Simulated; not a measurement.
# HoSe, PBE: a self-consistent calculation at fixed positions

Program: an electronic-structure code (development build), plane waves with its own PAW datasets. The cell is a known structure type with other elements put in, then strained and with its atoms displaced. It was generated, and needn't be a real material.

## Input

Lengths are in Å, energies in eV and positions fractional. Keys for the starting density, mixing and convergence are left out.

```yaml
crystal:
  lattice:
    - [-0.04107, 2.981696, 2.987295]
    - [2.972686, -0.056394, 3.002619]
    - [2.974564, 2.998898, -0.058272]
  atoms:
    - { symbol: Ho, position: [0.037119, 0.992116, 0.980918] }
    - { symbol: Se, position: [0.598314, 0.516835, 0.419208] }
kpoints:
  mp_grid: { grid: [5, 5, 5], shift: [0.0, 0.5, 0.5] }
magnetization:
  spin_polarized: false
scf:
  occupations: { method: fermi_dirac }
  lower_state_search: "off"
hamiltonian:
  pseudopotentials: { kind: paw }
  xc: pbe
basis:
  ecutwfc: 420
```

## Result

- Free energy: -16789.9643 eV per cell, -8394.9822 eV per atom (its zero depends on the PAW datasets)
- Energy extrapolated to zero smearing: -16789.6163 eV per cell
- Valence electrons: 37
- k-points at the start of the run: 63
- Spin: not polarised

Electrons near each atom are the smooth valence density's integral over a sphere (radii in Å: Ho 1.40, Se 1.40). The spheres may overlap, only waves up to 11 Å⁻¹ are summed, and the values aren't ionic charges.

| Atom | Electrons |
|---|---|
| Ho 1 | 18.94 |
| Se 2 | 15.15 |

Long-wave Fourier components of the smooth valence density, as its integral over the cell times exp(-iG·r), in electrons:

| h k l | d, Å | Re | Im |
|---|---|---|---|
| 0 0 1 | 3.507 | 4.38 | -4.07 |
| 0 1 0 | 3.505 | 3.00 | 2.02 |
| 1 0 0 | 3.481 | 4.77 | 3.50 |
| 1 1 1 | 3.418 | 3.17 | 1.60 |
| 1 1 0 | 3.023 | 21.7 | -9.79 |
| 1 0 1 | 3.018 | 24.5 | -2.75 |
| 0 1 1 | 2.994 | 23.5 | 6.57 |
| 0 1 -1 | 2.162 | 17.2 | -5.55 |
| 1 0 -1 | 2.143 | 13.2 | -11.0 |
| 1 -1 0 | 2.140 | 17.1 | -6.92 |
| 1 2 1 | 2.112 | 17.8 | -2.73 |
| 1 1 2 | 2.111 | 17.9 | 2.92 |
| 2 1 1 | 2.110 | 15.1 | -9.00 |
| 1 1 -1 | 1.839 | 5.80 | 4.09 |

This state isn't known to be the ground state.
